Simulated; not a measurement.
# I2, PBE: a self-consistent calculation at fixed positions

Program: an electronic-structure code (development build), plane waves with its own PAW datasets. The cell is a known structure type with other elements put in, then strained and with its atoms displaced. It was generated, and needn't be a real material.

## Input

Lengths are in Å, energies in eV and positions fractional. Keys for the starting density, mixing and convergence are left out.

```yaml
crystal:
  lattice:
    - [0.003598, 3.683095, 3.765912]
    - [3.577035, 0.030552, 3.738958]
    - [3.605579, 3.684684, 0.002008]
  atoms:
    - { symbol: I, position: [0.044429, 0.90276, 0.019632] }
    - { symbol: I, position: [0.49874, 0.494503, 0.467968] }
kpoints:
  mp_grid: { grid: [4, 4, 4], shift: [0.5, 0.0, 0.5] }
magnetization:
  spin_polarized: false
scf:
  occupations: { method: fermi_dirac }
  lower_state_search: "off"
hamiltonian:
  pseudopotentials: { kind: paw }
  xc: pbe
basis:
  ecutwfc: 420
```

## Result

- Free energy: -15024.9958 eV per cell, -7512.4979 eV per atom (its zero depends on the PAW datasets)
- Energy extrapolated to zero smearing: -15024.9289 eV per cell
- Valence electrons: 34
- k-points at the start of the run: 32
- Spin: not polarised

Electrons near each atom are the smooth valence density's integral over a sphere (radii in Å: I 1.40). The spheres may overlap, only waves up to 11 Å⁻¹ are summed, and the values aren't ionic charges.

| Atom | Electrons |
|---|---|
| I 1 | 14.89 |
| I 2 | 14.89 |

Long-wave Fourier components of the smooth valence density, as its integral over the cell times exp(-iG·r), in electrons:

| h k l | d, Å | Re | Im |
|---|---|---|---|
| 1 1 1 | 4.249 | 0.10 | -0.44 |
| 0 0 1 | 4.247 | 0.16 | -4.10 |
| 1 0 0 | 4.243 | -0.49 | -3.60 |
| 0 1 0 | 4.202 | -2.28 | 6.80 |
| 1 1 0 | 3.751 | 23.0 | 4.35 |
| 1 0 1 | 3.668 | 22.2 | -2.16 |
| 0 1 1 | 3.589 | 21.4 | 8.10 |
| 2 1 1 | 2.633 | 17.5 | 1.59 |
| 0 1 -1 | 2.612 | 15.2 | 4.44 |
| 1 0 -1 | 2.602 | 17.3 | -3.05 |
| 1 2 1 | 2.585 | 14.3 | 8.76 |
| 1 1 2 | 2.577 | 16.6 | 4.51 |
| 1 -1 0 | 2.554 | 14.1 | -6.94 |
| 2 2 1 | 2.251 | -0.76 | 1.74 |

This state isn't known to be the ground state.
